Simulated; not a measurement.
# In2Ag4Tm2, PBE: a self-consistent calculation at fixed positions

Program: an electronic-structure code (development build), plane waves with its own PAW datasets. The cell matches entry 1509654 of the Crystallography Open Database, at 0.975 times its volume per atom.

## Input

Lengths are in Å, energies in eV and positions fractional. Keys for the starting density, mixing and convergence are left out.

```yaml
crystal:
  lattice:
    - [3.40495086, 6.80990173, 3.40495086]
    - [3.40495086, 0.0, 3.40495086]
    - [-3.40495086, 0.0, 3.40495086]
  atoms:
    - { symbol: In, position: [0.0, 0.0, 0.0] }
    - { symbol: In, position: [0.5, 0.0, 0.5] }
    - { symbol: Ag, position: [0.25, 0.25, 0.0] }
    - { symbol: Ag, position: [0.75, 0.25, 0.5] }
    - { symbol: Ag, position: [0.25, 0.75, 0.5] }
    - { symbol: Ag, position: [0.75, 0.75, 0.0] }
    - { symbol: Tm, position: [0.0, 0.5, 0.5], spin: 2.0 }
    - { symbol: Tm, position: [0.5, 0.5, 0.0], spin: 2.0 }
kpoints:
  mp_grid: { grid: [3, 5, 4], shift: [0.5, 0.5, 0.5] }
magnetization:
  spin_polarized: true
scf:
  occupations: { method: cold, width: 0.1258 }
hamiltonian:
  pseudopotentials: { kind: paw }
  xc: pbe
basis:
  ecutwfc: 420
```

## Result

- Free energy: -67383.1950 eV per cell, -8422.8994 eV per atom (its zero depends on the PAW datasets)
- Energy extrapolated to zero smearing: -67383.1910 eV per cell
- Valence electrons: 148
- k-points at the start of the run: 16
- Spin: collinear
- Total spin moment of the cell: about 2.9 μB

Electrons near each atom are the smooth valence density's integral over a sphere (radii in Å: In 1.40, Ag 1.40, Tm 1.40). The spheres may overlap, only waves up to 11 Å⁻¹ are summed, and the values aren't ionic charges. The spin moments are the program's own, from other spheres that don't overlap.

| Atom | Electrons | Spin moment, μB |
|---|---|---|
| In 1 | 11.53 | 0.01 |
| In 2 | 11.53 | 0.01 |
| Ag 3 | 18.14 | 0.00 |
| Ag 4 | 18.14 | 0.00 |
| Ag 5 | 18.14 | 0.00 |
| Ag 6 | 18.14 | 0.00 |
| Tm 7 | 20.96 | 1.42 |
| Tm 8 | 20.96 | 1.42 |

Long-wave Fourier components of the smooth valence density, as the integral over the cell of the density times exp(-iG·r), in electrons:

| h k l | d, Å | Re | Im |
|---|---|---|---|
| 0 1 0 | 3.932 | -17.4 | 0.00 |
| 1 0 1 | 3.932 | -17.4 | 0.00 |
| 1 0 -1 | 3.932 | -17.4 | 0.00 |
| 2 1 0 | 3.932 | -17.4 | 0.00 |
| 2 0 0 | 3.405 | -4.50 | 0.00 |
| 1 1 1 | 3.405 | -4.48 | 0.00 |
| 1 1 -1 | 3.405 | -4.48 | 0.00 |
| 1 -1 1 | 2.408 | 80.8 | 0.00 |
| 1 -1 -1 | 2.408 | 80.8 | 0.00 |
| 3 1 1 | 2.408 | 80.8 | 0.00 |
| 3 1 -1 | 2.408 | 80.8 | 0.00 |
| 0 0 2 | 2.408 | 80.8 | 0.00 |
| 2 2 0 | 2.408 | 80.8 | 0.00 |
| 2 -1 0 | 2.053 | -14.0 | 0.00 |

This state isn't known to be the ground state. An open f shell has many self-consistent states, and a run often ends in a higher one.
